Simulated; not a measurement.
# Sc6RhTe2, r2SCAN: a self-consistent calculation at fixed positions

Program: an electronic-structure code (development build), plane waves with its own PAW datasets. The cell is strained, with displaced atoms. It was generated, and needn't be a real material.

## Input

Lengths are in Å, energies in eV and positions fractional. Keys for the starting density, mixing and convergence are left out.

```yaml
crystal:
  lattice:
    - [3.86896, 6.614903, -0.000977]
    - [-3.880415, 6.621517, 0.107073]
    - [-0.05373, 0.03046, 3.763416]
  atoms:
    - { symbol: Sc, position: [0.239886, 0.765876, 0.991065] }
    - { symbol: Sc, position: [0.74547, 0.020286, 0.980261] }
    - { symbol: Sc, position: [0.983582, 0.259373, 0.98624] }
    - { symbol: Sc, position: [0.599419, 0.396955, 0.491323] }
    - { symbol: Sc, position: [0.390441, 0.009318, 0.4784] }
    - { symbol: Sc, position: [0.004962, 0.613882, 0.496924] }
    - { symbol: Rh, position: [0.990724, 0.996635, 0.465048] }
    - { symbol: Te, position: [0.345626, 0.334394, 0.966236] }
    - { symbol: Te, position: [0.667418, 0.669799, 0.017067] }
kpoints:
  mp_grid: { grid: [3, 3, 5], shift: [0.0, 0.0, 0.5] }
magnetization:
  spin_polarized: false
scf:
  occupations: { method: gaussian, width: 0.0389 }
  lower_state_search: "off"
hamiltonian:
  pseudopotentials: { kind: paw }
  xc: r2scan
basis:
  ecutwfc: 500
```

## Result

- Free energy: -33256.1201 eV per cell, -3695.1245 eV per atom (its zero depends on the PAW datasets)
- Energy extrapolated to zero smearing: -33256.1166 eV per cell
- Valence electrons: 115
- k-points at the start of the run: 23
- Spin: not polarised

Electrons near each atom are the smooth valence density's integral over a sphere (radii in Å: Sc 1.40, Rh 1.40, Te 1.40). The spheres may overlap, only waves up to 11 Å⁻¹ are summed, and the values aren't ionic charges.

| Atom | Electrons |
|---|---|
| Sc 1 | 9.61 |
| Sc 2 | 9.70 |
| Sc 3 | 9.57 |
| Sc 4 | 9.56 |
| Sc 5 | 9.47 |
| Sc 6 | 9.49 |
| Rh 7 | 16.47 |
| Te 8 | 14.36 |
| Te 9 | 14.32 |

Long-wave Fourier components of the smooth valence density, as its integral over the cell times exp(-iG·r), in electrons:

| h k l | d, Å | Re | Im |
|---|---|---|---|
| 0 1 0 | 6.690 | 6.17 | -0.83 |
| 1 0 0 | 6.682 | 4.79 | 1.76 |
| 1 1 0 | 6.618 | 7.90 | 2.65 |
| 1 -1 0 | 3.873 | 16.3 | -3.67 |
| 1 2 0 | 3.836 | 18.8 | -1.57 |
| 2 1 0 | 3.831 | 19.0 | 2.04 |
| 0 0 1 | 3.762 | 9.53 | -1.20 |
| 0 2 0 | 3.345 | 3.79 | 0.22 |
| 2 0 0 | 3.341 | 5.95 | 2.01 |
| 0 1 1 | 3.325 | -7.41 | -3.61 |
| 2 2 0 | 3.309 | 2.91 | 3.35 |
| 1 0 -1 | 3.301 | -13.0 | 2.88 |
| 1 1 1 | 3.293 | -12.7 | -3.55 |
| 1 0 1 | 3.256 | -8.95 | -0.60 |

This state isn't known to be the ground state.
